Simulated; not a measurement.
# Mn2Al2P10, PBE: a self-consistent calculation at fixed positions

Program: an electronic-structure code (development build), plane waves with its own PAW datasets. The cell is disordered. It was generated, and needn't be a real material.

## Input

Lengths are in Å, energies in eV and positions fractional. Keys for the starting density, mixing and convergence are left out.

```yaml
crystal:
  lattice:
    - [7.025685, -2.846773, 0.731695]
    - [0.136201, 6.043697, 0.656238]
    - [-0.483061, 0.631814, 6.166892]
  atoms:
    - { symbol: Mn, position: [0.536606, 0.08558, 0.912445] }
    - { symbol: Mn, position: [0.406317, 0.6043, 0.741813] }
    - { symbol: Al, position: [0.049481, 0.539602, 0.962304] }
    - { symbol: Al, position: [0.666107, 0.408528, 0.227473] }
    - { symbol: P, position: [0.173345, 0.954986, 0.102616] }
    - { symbol: P, position: [0.156636, 0.277253, 0.308124] }
    - { symbol: P, position: [0.098192, 0.998479, 0.694148] }
    - { symbol: P, position: [0.886419, 0.25409, 0.682245] }
    - { symbol: P, position: [0.443324, 0.669317, 0.250849] }
    - { symbol: P, position: [0.752886, 0.604278, 0.584325] }
    - { symbol: P, position: [0.785093, 0.820222, 0.927021] }
    - { symbol: P, position: [0.810656, 0.060307, 0.233095] }
    - { symbol: P, position: [0.402249, 0.042661, 0.485207] }
    - { symbol: P, position: [0.103849, 0.673015, 0.486151] }
kpoints:
  mp_grid: { grid: [3, 3, 3], shift: [0.0, 0.5, 0.0] }
magnetization:
  spin_polarized: false
scf:
  occupations: { method: fermi_dirac }
  lower_state_search: "off"
hamiltonian:
  pseudopotentials: { kind: paw }
  xc: pbe
basis:
  ecutwfc: 420
```

## Result

- Free energy: -16418.4079 eV per cell, -1172.7434 eV per atom (its zero depends on the PAW datasets)
- Energy extrapolated to zero smearing: -16418.1102 eV per cell
- Valence electrons: 86
- k-points at the start of the run: 14
- Spin: not polarised

Electrons near each atom are the smooth valence density's integral over a sphere (radii in Å: Mn 1.40, Al 1.40, P 1.39). The spheres may overlap, only waves up to 11 Å⁻¹ are summed, and the values aren't ionic charges.

| Atom | Electrons |
|---|---|
| Mn 1 | 13.94 |
| Mn 2 | 13.86 |
| Al 3 | 1.84 |
| Al 4 | 1.86 |
| P 5 | 4.24 |
| P 6 | 4.28 |
| P 7 | 4.37 |
| P 8 | 4.29 |
| P 9 | 4.11 |
| P 10 | 4.19 |
| P 11 | 4.29 |
| P 12 | 4.16 |
| P 13 | 4.22 |
| P 14 | 4.31 |

Long-wave Fourier components of the smooth valence density, as its integral over the cell times exp(-iG·r), in electrons:

| h k l | d, Å | Re | Im |
|---|---|---|---|
| 1 0 0 | 7.147 | -14.9 | -4.40 |
| 0 0 1 | 6.073 | 4.62 | 15.5 |
| 0 1 0 | 5.585 | 6.23 | 4.21 |
| 1 -1 0 | 5.395 | -5.74 | 7.11 |
| 1 0 1 | 4.773 | -8.34 | -6.40 |
| 0 1 1 | 4.635 | 6.79 | -7.80 |
| 1 0 -1 | 4.495 | -10.2 | 16.5 |
| 1 -1 -1 | 4.401 | -1.44 | 1.60 |
| 1 1 0 | 3.809 | 4.56 | 2.42 |
| 1 -1 1 | 3.745 | -10.9 | -3.21 |
| 0 1 -1 | 3.732 | 15.5 | 0.15 |
| 2 -1 0 | 3.632 | 11.3 | -8.13 |
| 2 0 0 | 3.574 | 10.7 | 4.42 |
| 1 1 1 | 3.522 | -7.91 | 14.3 |

This state isn't known to be the ground state.
